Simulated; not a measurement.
# Ba4O9TbSb, PBE: a self-consistent calculation at fixed positions

Program: an electronic-structure code (development build), plane waves with its own PAW datasets. The system is an isolated atom, molecule or cluster in a periodic box.

## Input

Lengths are in Å, energies in eV and positions fractional. Keys for the starting density, mixing and convergence are left out.

```yaml
crystal:
  lattice:
    - [15.455145, 0.0, 0.0]
    - [0.0, 15.455145, 0.0]
    - [0.0, 0.0, 15.455145]
  atoms:
    - { symbol: Ba, position: [0.630784513, 0.369215487, 0.507847071] }
    - { symbol: O, position: [0.5, 0.377062558, 0.377062558] }
    - { symbol: O, position: [0.622937442, 0.5, 0.377062558] }
    - { symbol: Ba, position: [0.369215487, 0.630784513, 0.507847071] }
    - { symbol: O, position: [0.377062558, 0.5, 0.377062558] }
    - { symbol: O, position: [0.5, 0.622937442, 0.377062558] }
    - { symbol: Ba, position: [0.369215487, 0.369215487, 0.507847071] }
    - { symbol: O, position: [0.361368417, 0.5, 0.638631583] }
    - { symbol: O, position: [0.5, 0.361368417, 0.638631583] }
    - { symbol: O, position: [0.638631583, 0.5, 0.638631583] }
    - { symbol: O, position: [0.5, 0.638631583, 0.638631583] }
    - { symbol: O, position: [0.5, 0.5, 0.5] }
    - { symbol: Tb, position: [0.5, 0.5, 0.638631583], spin: 6 }
    - { symbol: Ba, position: [0.630784513, 0.630784513, 0.507847071] }
    - { symbol: Sb, position: [0.5, 0.5, 0.377062558] }
kpoints:
  mp_grid: { grid: [1, 1, 1], shift: [0.0, 0.0, 0.0] }
magnetization:
  spin_polarized: true
scf:
  occupations: { method: fermi_dirac }
hamiltonian:
  pseudopotentials: { kind: paw }
  xc: pbe
basis:
  ecutwfc: 420
```

## Result

- Free energy: -45336.6315 eV per cell, -3022.4421 eV per atom (its zero depends on the PAW datasets)
- Energy extrapolated to zero smearing: -45336.5144 eV per cell
- Valence electrons: 128
- k-points at the start of the run: 1
- Spin: collinear
- Total spin moment of the cell: about 6.8 μB

Electrons near each atom are the smooth valence density's integral over a sphere (radii in Å: Ba 1.40, O 0.95, Tb 1.40, Sb 1.40). The spheres may overlap, only waves up to 11 Å⁻¹ are summed, and the values aren't ionic charges. The spin moments are the program's own, from other spheres that don't overlap.

| Atom | Electrons | Spin moment, μB |
|---|---|---|
| Ba 1 | 7.33 | 0.00 |
| O 2 | 5.64 | 0.04 |
| O 3 | 5.64 | 0.04 |
| Ba 4 | 7.33 | 0.00 |
| O 5 | 5.64 | 0.04 |
| O 6 | 5.64 | 0.04 |
| Ba 7 | 7.33 | 0.00 |
| O 8 | 5.51 | 0.09 |
| O 9 | 5.51 | 0.09 |
| O 10 | 5.51 | 0.09 |
| O 11 | 5.51 | 0.09 |
| O 12 | 5.81 | 0.02 |
| Tb 13 | 17.15 | 6.08 |
| Ba 14 | 7.33 | 0.00 |
| Sb 15 | 14.42 | 0.00 |

Long-wave Fourier components of the smooth valence density, as its integral over the cell times exp(-iG·r), in electrons:

| h k l | d, Å | Re | Im |
|---|---|---|---|
| 0 0 1 | 15.455 | -98.0 | 7.53 |
| 0 1 0 | 15.455 | -106 | 0.00 |
| 1 0 0 | 15.455 | -106 | 0.00 |
| 0 1 1 | 10.928 | 79.5 | -5.86 |
| 0 1 -1 | 10.928 | 79.5 | 5.86 |
| 1 0 1 | 10.928 | 79.5 | -5.86 |
| 1 0 -1 | 10.928 | 79.5 | 5.86 |
| 1 1 0 | 10.928 | 87.7 | 0.00 |
| 1 -1 0 | 10.928 | 87.7 | 0.00 |
| 1 1 1 | 8.923 | -65.2 | 4.42 |
| 1 1 -1 | 8.923 | -65.2 | -4.42 |
| 1 -1 1 | 8.923 | -65.2 | 4.42 |
| 1 -1 -1 | 8.923 | -65.2 | -4.42 |
| 0 0 2 | 7.728 | 30.8 | -6.46 |

This state isn't known to be the ground state.
